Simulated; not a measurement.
# YGe2In2, a composed functional: a self-consistent calculation at fixed positions

Program: an electronic-structure code (development build), plane waves with its own PAW datasets. The cell is a known structure type with other elements put in, then strained and with its atoms displaced. It was generated, and needn't be a real material.

## Input

Lengths are in Å, energies in eV and positions fractional. Keys for the starting density, mixing and convergence are left out.

```yaml
crystal:
  lattice:
    - [2.21568, 3.883503, -0.038501]
    - [-2.321214, 3.944433, 0.038231]
    - [-0.133288, -0.00027, 7.764691]
  atoms:
    - { symbol: "Y", position: [0.986247, 0.973996, 0.9946] }
    - { symbol: Ge, position: [0.332709, 0.352381, 0.262551] }
    - { symbol: Ge, position: [0.685819, 0.653851, 0.736786] }
    - { symbol: In, position: [0.310662, 0.369103, 0.639734] }
    - { symbol: In, position: [0.664363, 0.671871, 0.347199] }
kpoints:
  mp_grid: { grid: [3, 3, 1], shift: [0, 0, 0] }
magnetization:
  spin_polarized: false
scf:
  occupations: { method: fermi_dirac, width: 0.0117 }
hamiltonian:
  pseudopotentials: { kind: paw }
  xc:
    exchange: pbe
    correlation: pbe
    exx: { coeff: 0.444, omega: 0.223 }
basis:
  ecutwfc: 420
```

## Result

The hybrid ran on the mesh above. Its free energy and density were then corrected to a 5×5×3 mesh, by adding the change that a PBE run showed between the two meshes.

- Free energy: -23656.6213 eV per cell, -4731.3243 eV per atom (its zero depends on the PAW datasets)
- Valence electrons: 65
- k-points at the start of the run: 5
- Spin: not polarised

Electrons near each atom are the smooth valence density's integral over a sphere (radii in Å: Y 1.40, Ge 1.40, In 1.40). The spheres may overlap, only waves up to 11 Å⁻¹ are summed, and the values aren't ionic charges.

| Atom | Electrons |
|---|---|
| Y 1 | 8.57 |
| Ge 2 | 12.92 |
| Ge 3 | 12.92 |
| In 4 | 11.45 |
| In 5 | 11.47 |

Long-wave Fourier components of the smooth valence density, as its integral over the cell times exp(-iG·r), in electrons:

| h k l | d, Å | Re | Im |
|---|---|---|---|
| 0 0 1 | 7.761 | -6.94 | -0.27 |
| 0 1 0 | 3.970 | -17.1 | 2.73 |
| 1 1 0 | 3.913 | -12.5 | 2.90 |
| 0 0 2 | 3.881 | -20.1 | -0.03 |
| 1 0 0 | 3.878 | -11.3 | 0.53 |
| 0 1 1 | 3.577 | 6.95 | 0.01 |
| 1 0 -1 | 3.511 | 17.9 | -1.14 |
| 1 1 -1 | 3.495 | 4.83 | 1.21 |
| 1 1 1 | 3.493 | 17.9 | 0.29 |
| 0 1 -1 | 3.493 | 18.9 | 1.25 |
| 1 0 1 | 3.429 | 4.31 | 3.69 |
| 0 1 2 | 2.817 | 8.79 | 1.32 |
| 1 0 -2 | 2.784 | 24.0 | -0.30 |
| 1 1 -2 | 2.756 | 5.49 | 1.29 |

This state isn't known to be the ground state.
